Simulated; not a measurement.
# Fe4C4O12, PBE +U: a self-consistent calculation at fixed positions

Program: an electronic-structure code (development build), plane waves with its own PAW datasets. The cell matches entry 9015885 of the Crystallography Open Database, at 1.008 times its volume per atom.

## Input

Lengths are in Å, energies in eV and positions fractional. Keys for the starting density, mixing and convergence are left out.

```yaml
crystal:
  lattice:
    - [2.17996411, -1.25860338, 8.36955806]
    - [-2.17996411, 1.25860338, 4.18477903]
    - [2.17996411, 3.77581014, 0.0]
  atoms:
    - { symbol: Fe, position: [0.0, 0.0, 0.0] }
    - { symbol: Fe, position: [0.5, 0.0, 0.5] }
    - { symbol: Fe, position: [0.0, 0.5, 0.5] }
    - { symbol: Fe, position: [0.5, 0.5, 0.0] }
    - { symbol: C, position: [0.25, 0.25, 0.0] }
    - { symbol: C, position: [0.75, 0.25, 0.5] }
    - { symbol: C, position: [0.25, 0.75, 0.5] }
    - { symbol: C, position: [0.75, 0.75, 0.0] }
    - { symbol: O, position: [0.3943, 0.9614, 0.1443] }
    - { symbol: O, position: [0.8943, 0.9614, 0.6443] }
    - { symbol: O, position: [0.1057, 0.5386, 0.1443] }
    - { symbol: O, position: [0.6057, 0.5386, 0.6443] }
    - { symbol: O, position: [0.25, 0.25, 0.7114] }
    - { symbol: O, position: [0.75, 0.25, 0.2114] }
    - { symbol: O, position: [0.1057, 0.0386, 0.3557] }
    - { symbol: O, position: [0.6057, 0.0386, 0.8557] }
    - { symbol: O, position: [0.3943, 0.4614, 0.3557] }
    - { symbol: O, position: [0.8943, 0.4614, 0.8557] }
    - { symbol: O, position: [0.25, 0.75, 0.7886] }
    - { symbol: O, position: [0.75, 0.75, 0.2886] }
kpoints:
  mp_grid: { grid: [3, 5, 4], shift: [0.5, 0.0, 0.0] }
magnetization:
  spin_polarized: true
scf:
  occupations: { method: fermi_dirac }
hamiltonian:
  pseudopotentials: { kind: paw }
  xc: pbe
  hubbard:
    projectors: all-electron-ortho-atomic
    sites: [{ species: Fe, l: d, u_eff: 4.8 }]
basis:
  ecutwfc: 420
```

## Result

- Free energy: -25713.3252 eV per cell, -1285.6663 eV per atom (its zero depends on the PAW datasets)
- Energy extrapolated to zero smearing: -25713.3252 eV per cell
- Valence electrons: 152
- k-points at the start of the run: 24
- Spin: collinear, with every site's spin moment under 0.01 μB

Electrons near each atom are the smooth valence density's integral over a sphere (radii in Å: Fe 1.40, C 1.06, O 0.95). The spheres may overlap, only waves up to 11 Å⁻¹ are summed, and the values aren't ionic charges.

| Atom | Electrons |
|---|---|
| Fe 1 | 17.47 |
| Fe 2 | 17.47 |
| Fe 3 | 17.47 |
| Fe 4 | 17.47 |
| C 5 | 6.35 |
| C 6 | 6.35 |
| C 7 | 6.35 |
| C 8 | 6.35 |
| O 9 | 6.16 |
| O 10 | 6.16 |
| O 11 | 6.16 |
| O 12 | 6.16 |
| O 13 | 6.16 |
| O 14 | 6.16 |
| O 15 | 6.16 |
| O 16 | 6.16 |
| O 17 | 6.16 |
| O 18 | 6.16 |
| O 19 | 6.16 |
| O 20 | 6.16 |

Long-wave Fourier components of the smooth valence density, as its integral over the cell times exp(-iG·r), in electrons:

| h k l | d, Å | Re | Im |
|---|---|---|---|
| 1 1 -1 | 3.236 | 29.2 | 0.00 |
| 1 1 1 | 3.236 | 29.2 | 0.00 |
| 2 0 0 | 3.236 | 29.2 | 0.00 |
| 3 1 1 | 2.414 | 53.8 | 0.00 |
| 3 1 -1 | 2.414 | 53.8 | 0.00 |
| 2 2 0 | 2.414 | 53.8 | 0.00 |
| 0 0 2 | 2.180 | 23.3 | 0.00 |
| 1 -1 1 | 2.180 | 23.3 | 0.00 |
| 1 -1 -1 | 2.180 | 23.3 | 0.00 |
| 4 2 0 | 2.092 | -8.47 | 0.00 |
| 2 1 2 | 1.933 | 28.1 | 0.00 |
| 2 1 -2 | 1.933 | -28.1 | 0.00 |
| 1 2 1 | 1.933 | -28.1 | 0.00 |
| 1 2 -1 | 1.933 | 28.1 | 0.00 |

This state isn't known to be the ground state.
